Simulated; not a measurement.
# Ba4FSb2, a composed functional: a self-consistent calculation at fixed positions

Program: an electronic-structure code (development build), plane waves with its own PAW datasets. The cell is a slab in vacuum. It was generated, and needn't be a real material.

## Input

Lengths are in Å, energies in eV and positions fractional. Keys for the starting density, mixing and convergence are left out.

```yaml
crystal:
  lattice:
    - [5.164615, 0.0, 0.0]
    - [2.432469, -9.637814, 0.0]
    - [0.0, 0.0, 13.863612]
  atoms:
    - { symbol: Ba, position: [0.265648, 0.464174, 0.269093] }
    - { symbol: Ba, position: [0.675762, 0.671041, 0.035226] }
    - { symbol: F, position: [0.452237, 0.152763, 0.333689] }
    - { symbol: Sb, position: [0.056574, 0.823938, 0.192766] }
    - { symbol: Sb, position: [0.858225, 0.324252, 0.109864] }
    - { symbol: Ba, position: [0.487523, 0.062574, 0.154148] }
    - { symbol: Ba, position: [0.920868, 0.146327, 0.329731] }
kpoints:
  mp_grid: { grid: [4, 2, 1], shift: [0.0, 0.5, 0.0] }
magnetization:
  spin_polarized: false
scf:
  occupations: { method: fermi_dirac }
  lower_state_search: "off"
hamiltonian:
  pseudopotentials: { kind: paw }
  xc: { exchange: r2scan, correlation: pbe }
basis:
  ecutwfc: 500
```

## Result

- Free energy: -37669.1868 eV per cell, -5381.3124 eV per atom (its zero depends on the PAW datasets)
- Energy extrapolated to zero smearing: -37669.1344 eV per cell
- Valence electrons: 77
- k-points at the start of the run: 4
- Spin: not polarised

Electrons near each atom are the smooth valence density's integral over a sphere (radii in Å: Ba 1.40, F 0.96, Sb 1.40). The spheres may overlap, only waves up to 11 Å⁻¹ are summed, and the values aren't ionic charges.

| Atom | Electrons |
|---|---|
| Ba 1 | 7.32 |
| Ba 2 | 7.32 |
| F 3 | 6.75 |
| Sb 4 | 13.12 |
| Sb 5 | 13.11 |
| Ba 6 | 7.37 |
| Ba 7 | 7.38 |

Long-wave Fourier components of the smooth valence density, as its integral over the cell times exp(-iG·r), in electrons:

| h k l | d, Å | Re | Im |
|---|---|---|---|
| 0 0 1 | 13.864 | 21.8 | -56.5 |
| 0 1 0 | 9.638 | 4.50 | -10.4 |
| 0 1 1 | 7.913 | -14.9 | -1.09 |
| 0 1 -1 | 7.913 | 4.03 | 13.0 |
| 0 0 2 | 6.932 | -18.7 | -19.1 |
| 0 1 2 | 5.628 | -2.23 | 5.30 |
| 0 1 -2 | 5.628 | -14.8 | -0.01 |
| 1 0 0 | 5.008 | 9.08 | 5.36 |
| 1 1 0 | 4.969 | 4.44 | 1.56 |
| 0 2 0 | 4.819 | -12.1 | 1.06 |
| 1 0 1 | 4.710 | 2.53 | 2.32 |
| 1 0 -1 | 4.710 | 6.71 | 19.4 |
| 1 1 1 | 4.678 | 8.79 | -16.2 |
| 1 1 -1 | 4.678 | -7.59 | -5.15 |

This state isn't known to be the ground state.
